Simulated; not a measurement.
# Lu2I2O2, PBE: a self-consistent calculation at fixed positions

Program: an electronic-structure code (development build), plane waves with its own PAW datasets. The cell is strained, with displaced atoms. It was generated, and needn't be a real material.

## Input

Lengths are in Å, energies in eV and positions fractional. Keys for the starting density, mixing and convergence are left out.

```yaml
crystal:
  lattice:
    - [3.77738, 0.052056, -0.003559]
    - [0.052056, 3.905046, -0.000555]
    - [-0.008477, -0.001322, 9.067205]
  atoms:
    - { symbol: Lu, position: [0.710243, 0.69696, 0.357028] }
    - { symbol: Lu, position: [0.208021, 0.255308, 0.624229] }
    - { symbol: I, position: [0.19642, 0.236482, 0.165939] }
    - { symbol: I, position: [0.821879, 0.747606, 0.845366] }
    - { symbol: O, position: [0.752091, 0.262601, 0.515194] }
    - { symbol: O, position: [0.310082, 0.772819, 0.519399] }
kpoints:
  mp_grid: { grid: [5, 5, 2], shift: [0.5, 0.0, 0.5] }
magnetization:
  spin_polarized: false
scf:
  occupations: { method: fermi_dirac }
  lower_state_search: "off"
hamiltonian:
  pseudopotentials: { kind: paw }
  xc: pbe
basis:
  ecutwfc: 420
```

## Result

- Free energy: -45634.7980 eV per cell, -7605.7997 eV per atom (its zero depends on the PAW datasets)
- Energy extrapolated to zero smearing: -45634.7980 eV per cell
- Valence electrons: 96
- k-points at the start of the run: 25
- Spin: not polarised

Electrons near each atom are the smooth valence density's integral over a sphere (radii in Å: Lu 1.40, I 1.40, O 0.95). The spheres may overlap, only waves up to 11 Å⁻¹ are summed, and the values aren't ionic charges.

| Atom | Electrons |
|---|---|
| Lu 1 | 22.88 |
| Lu 2 | 23.20 |
| I 3 | 15.15 |
| I 4 | 15.17 |
| O 5 | 5.77 |
| O 6 | 5.73 |

Long-wave Fourier components of the smooth valence density, as its integral over the cell times exp(-iG·r), in electrons:

| h k l | d, Å | Re | Im |
|---|---|---|---|
| 0 0 1 | 9.067 | -26.2 | -1.07 |
| 0 0 2 | 4.534 | -5.11 | -2.00 |
| 0 1 0 | 3.904 | -5.86 | -1.04 |
| 1 0 0 | 3.776 | 7.72 | -0.11 |
| 0 1 -1 | 3.586 | -2.95 | -0.31 |
| 0 1 1 | 3.585 | 11.7 | 6.53 |
| 1 0 -1 | 3.488 | -3.07 | -6.08 |
| 1 0 1 | 3.484 | 14.8 | 9.24 |
| 0 0 3 | 3.022 | -1.17 | 10.1 |
| 0 1 -2 | 2.959 | 51.7 | 3.25 |
| 0 1 2 | 2.958 | -49.4 | -8.38 |
| 1 0 -2 | 2.904 | 44.9 | 4.80 |
| 1 0 2 | 2.899 | -52.4 | -9.00 |
| 1 1 0 | 2.752 | -38.5 | -15.1 |

This state isn't known to be the ground state.
